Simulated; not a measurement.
# Cu2Sc2O4, r2SCAN +U: a self-consistent calculation at fixed positions

Program: an electronic-structure code (development build), plane waves with its own PAW datasets. The cell matches entry 4000156 of the Crystallography Open Database, at 1.048 times its volume per atom.

## Input

Lengths are in Å, energies in eV and positions fractional. Keys for the starting density, mixing and convergence are left out.

```yaml
crystal:
  lattice:
    - [3.26570057, 0.0, 0.0]
    - [-1.63285029, 2.82818447, 0.0]
    - [0.0, 0.0, 11.56669166]
  atoms:
    - { symbol: Cu, position: [0.3333, 0.6667, 0.25] }
    - { symbol: Cu, position: [0.6666, 0.3333, 0.75] }
    - { symbol: Sc, position: [0.0, 0.0, 0.5] }
    - { symbol: Sc, position: [0.0, 0.0, 0.0] }
    - { symbol: O, position: [0.3333, 0.6667, 0.08928] }
    - { symbol: O, position: [0.6666, 0.3333, 0.58928] }
    - { symbol: O, position: [0.3333, 0.6667, 0.41072] }
    - { symbol: O, position: [0.6667, 0.3334, 0.91072] }
kpoints:
  mp_grid: { grid: [6, 6, 2], shift: [0.0, 0.0, 0.0] }
magnetization:
  spin_polarized: false
scf:
  occupations: { method: cold, width: 0.1247 }
hamiltonian:
  pseudopotentials: { kind: paw }
  xc: r2scan
  hubbard:
    projectors: all-electron-ortho-atomic
    sites: [{ species: Cu, l: d, u_eff: 2.58 }]
basis:
  ecutwfc: 500
```

## Result

- Free energy: -19827.5351 eV per cell, -2478.4419 eV per atom (its zero depends on the PAW datasets)
- Energy extrapolated to zero smearing: -19827.5351 eV per cell
- Valence electrons: 84
- k-points at the start of the run: 40
- Spin: not polarised

Electrons near each atom are the smooth valence density's integral over a sphere (radii in Å: Cu 1.40, Sc 1.40, O 0.95). The spheres may overlap, only waves up to 11 Å⁻¹ are summed, and the values aren't ionic charges.

| Atom | Electrons |
|---|---|
| Cu 1 | 18.88 |
| Cu 2 | 18.88 |
| Sc 3 | 9.80 |
| Sc 4 | 9.80 |
| O 5 | 5.77 |
| O 6 | 5.77 |
| O 7 | 5.77 |
| O 8 | 5.77 |

Eigenvalues of the Hubbard occupation matrices (for one spin):

- Cu 1 3d: 0.87 1.00 1.00 1.00 1.00
- Cu 2 3d: 0.87 1.00 1.00 1.00 1.00

Long-wave Fourier components of the smooth valence density, as its integral over the cell times exp(-iG·r), in electrons:

| h k l | d, Å | Re | Im |
|---|---|---|---|
| 0 0 2 | 5.783 | -7.09 | 0.00 |
| 0 0 4 | 2.892 | 30.0 | 0.00 |
| 0 1 0 | 2.828 | -11.0 | 0.00 |
| 1 -1 0 | 2.828 | -11.1 | -0.01 |
| 1 0 0 | 2.828 | -11.0 | -0.01 |
| 0 1 1 | 2.747 | 32.0 | 0.00 |
| 0 1 -1 | 2.747 | -32.0 | 0.00 |
| 1 -1 1 | 2.747 | 32.0 | 0.01 |
| 1 -1 -1 | 2.747 | -32.0 | -0.01 |
| 1 0 1 | 2.747 | -32.0 | -0.01 |
| 1 0 -1 | 2.747 | 32.0 | 0.01 |
| 0 1 2 | 2.541 | 20.7 | 0.00 |
| 0 1 -2 | 2.541 | 20.7 | 0.00 |
| 1 -1 2 | 2.541 | 20.7 | 0.00 |

This state isn't known to be the ground state.
